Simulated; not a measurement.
# Ge2Mn2Tm, PBE: a self-consistent calculation at fixed positions

Program: an electronic-structure code (development build), plane waves with its own PAW datasets. The cell is a known structure type with other elements put in, then strained and with its atoms displaced. It was generated, and needn't be a real material.

## Input

Lengths are in Å, energies in eV and positions fractional. Keys for the starting density, mixing and convergence are left out.

```yaml
crystal:
  lattice:
    - [0.00363, 3.971801, 0.066109]
    - [3.987651, 0.00363, 0.07561]
    - [1.893341, 1.898271, -5.497909]
  atoms:
    - { symbol: Ge, position: [0.3808, 0.461419, 0.200705] }
    - { symbol: Ge, position: [0.598612, 0.641683, 0.824865] }
    - { symbol: Mn, position: [0.764157, 0.294013, 0.466043] }
    - { symbol: Mn, position: [0.211523, 0.775757, 0.510595] }
    - { symbol: Tm, position: [0.023053, 0.998041, 0.969427] }
kpoints:
  mp_grid: { grid: [5, 5, 3], shift: [0.5, 0.5, 0.0] }
magnetization:
  spin_polarized: false
scf:
  occupations: { method: fermi_dirac }
  lower_state_search: "off"
hamiltonian:
  pseudopotentials: { kind: paw }
  xc: pbe
basis:
  ecutwfc: 420
```

## Result

- Free energy: -29297.7604 eV per cell, -5859.5521 eV per atom (its zero depends on the PAW datasets)
- Energy extrapolated to zero smearing: -29297.4534 eV per cell
- Valence electrons: 81
- k-points at the start of the run: 38
- Spin: not polarised

Electrons near each atom are the smooth valence density's integral over a sphere (radii in Å: Ge 1.40, Mn 1.40, Tm 1.40). The spheres may overlap, only waves up to 11 Å⁻¹ are summed, and the values aren't ionic charges.

| Atom | Electrons |
|---|---|
| Ge 1 | 13.49 |
| Ge 2 | 13.45 |
| Mn 3 | 14.32 |
| Mn 4 | 14.35 |
| Tm 5 | 20.97 |

Long-wave Fourier components of the smooth valence density, as its integral over the cell times exp(-iG·r), in electrons:

| h k l | d, Å | Re | Im |
|---|---|---|---|
| 0 0 1 | 5.564 | 2.76 | 1.16 |
| 0 1 0 | 3.797 | -1.03 | 6.43 |
| 1 0 0 | 3.779 | 4.61 | -3.36 |
| 0 1 1 | 3.708 | -0.93 | 10.8 |
| 1 0 1 | 3.701 | -2.00 | 1.03 |
| 1 1 1 | 2.814 | 12.9 | -3.93 |
| 1 -1 0 | 2.812 | 13.2 | -1.13 |
| 0 0 2 | 2.782 | 19.7 | 10.6 |
| 0 1 -1 | 2.767 | 21.6 | -4.56 |
| 1 0 -1 | 2.756 | 13.4 | -4.20 |
| 1 0 2 | 2.667 | 13.9 | 2.78 |
| 0 1 2 | 2.666 | 21.3 | 3.49 |
| 1 1 0 | 2.563 | 37.4 | -5.87 |
| 1 -1 1 | 2.513 | 39.1 | 9.65 |

This state isn't known to be the ground state.
